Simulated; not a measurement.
# YKS2, PBE: a self-consistent calculation at fixed positions

Program: an electronic-structure code (development build), plane waves with its own PAW datasets. The cell matches entry 2105803 of the Crystallography Open Database, at 1.018 times its volume per atom.

## Input

Lengths are in Å, energies in eV and positions fractional. Keys for the starting density, mixing and convergence are left out.

```yaml
crystal:
  lattice:
    - [4.045876, 0.0, 0.0]
    - [-2.022938, 3.503833, 0.0]
    - [0.0, -2.335885, 7.338703]
  atoms:
    - { symbol: "Y", position: [0.5, 0.0, 0.5] }
    - { symbol: K, position: [0.0, 0.0, 0.0] }
    - { symbol: S, position: [0.23444, 0.46888, 0.70332] }
    - { symbol: S, position: [0.76556, 0.53112, 0.29668] }
kpoints:
  mp_grid: { grid: [5, 5, 3], shift: [0.0, 0.0, 0.0] }
magnetization:
  spin_polarized: false
scf:
  occupations: { method: fermi_dirac }
  lower_state_search: "off"
hamiltonian:
  pseudopotentials: { kind: paw }
  xc: pbe
basis:
  ecutwfc: 420
```

## Result

- Free energy: -7198.2410 eV per cell, -1799.5602 eV per atom (its zero depends on the PAW datasets)
- Energy extrapolated to zero smearing: -7198.2410 eV per cell
- Valence electrons: 32
- k-points at the start of the run: 24
- Spin: not polarised

Electrons near each atom are the smooth valence density's integral over a sphere (radii in Å: Y 1.40, K 1.40, S 1.32). The spheres may overlap, only waves up to 11 Å⁻¹ are summed, and the values aren't ionic charges.

| Atom | Electrons |
|---|---|
| Y 1 | 8.80 |
| K 2 | 7.86 |
| S 3 | 5.39 |
| S 4 | 5.39 |

Long-wave Fourier components of the smooth valence density, as its integral over the cell times exp(-iG·r), in electrons:

| h k l | d, Å | Re | Im |
|---|---|---|---|
| 0 0 1 | 7.339 | -4.56 | 0.00 |
| 0 0 2 | 3.669 | 6.25 | 0.00 |
| 0 1 -1 | 3.460 | 0.34 | 0.00 |
| 1 0 0 | 3.460 | 0.34 | 0.00 |
| 1 -1 0 | 3.460 | 0.34 | 0.00 |
| 0 1 0 | 3.339 | 5.09 | 0.00 |
| 1 0 -1 | 3.339 | 5.09 | 0.00 |
| 1 -1 1 | 3.339 | 5.09 | 0.00 |
| 0 1 -2 | 2.956 | 15.0 | 0.00 |
| 1 0 1 | 2.956 | 15.0 | 0.00 |
| 1 -1 -1 | 2.956 | 15.0 | 0.00 |
| 0 1 1 | 2.742 | 2.06 | 0.00 |
| 1 0 -2 | 2.742 | 2.06 | 0.00 |
| 1 -1 2 | 2.742 | 2.06 | 0.00 |

This state isn't known to be the ground state.
